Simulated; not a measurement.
# KAg2PS4, PBE: a self-consistent calculation at fixed positions

Program: an electronic-structure code (development build), plane waves with its own PAW datasets. The cell is disordered. It was generated, and needn't be a real material.

## Input

Lengths are in Å, energies in eV and positions fractional. Keys for the starting density, mixing and convergence are left out.

```yaml
crystal:
  lattice:
    - [6.80771, -0.889694, 0.254461]
    - [-0.746091, 5.98559, -0.467953]
    - [1.185248, -0.285274, 4.883282]
  atoms:
    - { symbol: K, position: [0.567649, 0.444473, 0.24] }
    - { symbol: Ag, position: [0.05353, 0.920759, 0.33168] }
    - { symbol: Ag, position: [0.29924, 0.103171, 0.775576] }
    - { symbol: P, position: [0.653237, 0.988822, 0.390615] }
    - { symbol: S, position: [0.070908, 0.478175, 0.056133] }
    - { symbol: S, position: [0.43229, 0.713915, 0.843402] }
    - { symbol: S, position: [0.920377, 0.568094, 0.684473] }
    - { symbol: S, position: [0.86296, 0.099966, 0.869302] }
kpoints:
  mp_grid: { grid: [3, 3, 4], shift: [0.0, 0.0, 0.0] }
magnetization:
  spin_polarized: false
scf:
  occupations: { method: fermi_dirac }
  lower_state_search: "off"
hamiltonian:
  pseudopotentials: { kind: paw }
  xc: pbe
basis:
  ecutwfc: 420
```

## Result

- Free energy: -21079.2884 eV per cell, -2634.9111 eV per atom (its zero depends on the PAW datasets)
- Energy extrapolated to zero smearing: -21079.1983 eV per cell
- Valence electrons: 76
- k-points at the start of the run: 19
- Spin: not polarised

Electrons near each atom are the smooth valence density's integral over a sphere (radii in Å: K 1.40, Ag 1.40, P 1.39, S 1.32). The spheres may overlap, only waves up to 11 Å⁻¹ are summed, and the values aren't ionic charges.

| Atom | Electrons |
|---|---|
| K 1 | 7.86 |
| Ag 2 | 17.84 |
| Ag 3 | 17.84 |
| P 4 | 3.95 |
| S 5 | 4.98 |
| S 6 | 5.00 |
| S 7 | 4.97 |
| S 8 | 4.98 |

Long-wave Fourier components of the smooth valence density, as the integral over the cell of the density times exp(-iG·r), in electrons:

| h k l | d, Å | Re | Im |
|---|---|---|---|
| 1 0 0 | 6.440 | 9.31 | -13.6 |
| 0 1 0 | 5.825 | 18.7 | -1.06 |
| 1 -1 0 | 4.889 | 12.5 | -21.5 |
| 0 0 1 | 4.814 | 0.16 | 2.26 |
| 1 0 1 | 4.415 | 5.90 | -12.2 |
| 1 -1 1 | 4.012 | -5.71 | -0.02 |
| 1 1 0 | 3.913 | 5.70 | -5.82 |
| 0 1 -1 | 3.901 | -17.2 | -9.63 |
| 0 1 1 | 3.546 | 2.94 | -1.43 |
| 1 0 -1 | 3.467 | -15.2 | 6.85 |
| 2 0 0 | 3.220 | 7.29 | -1.25 |
| 1 1 1 | 3.171 | 6.28 | -27.9 |
| 2 -1 0 | 3.124 | -12.5 | -9.77 |
| 2 -1 1 | 3.060 | -7.99 | -4.17 |

This state isn't known to be the ground state.
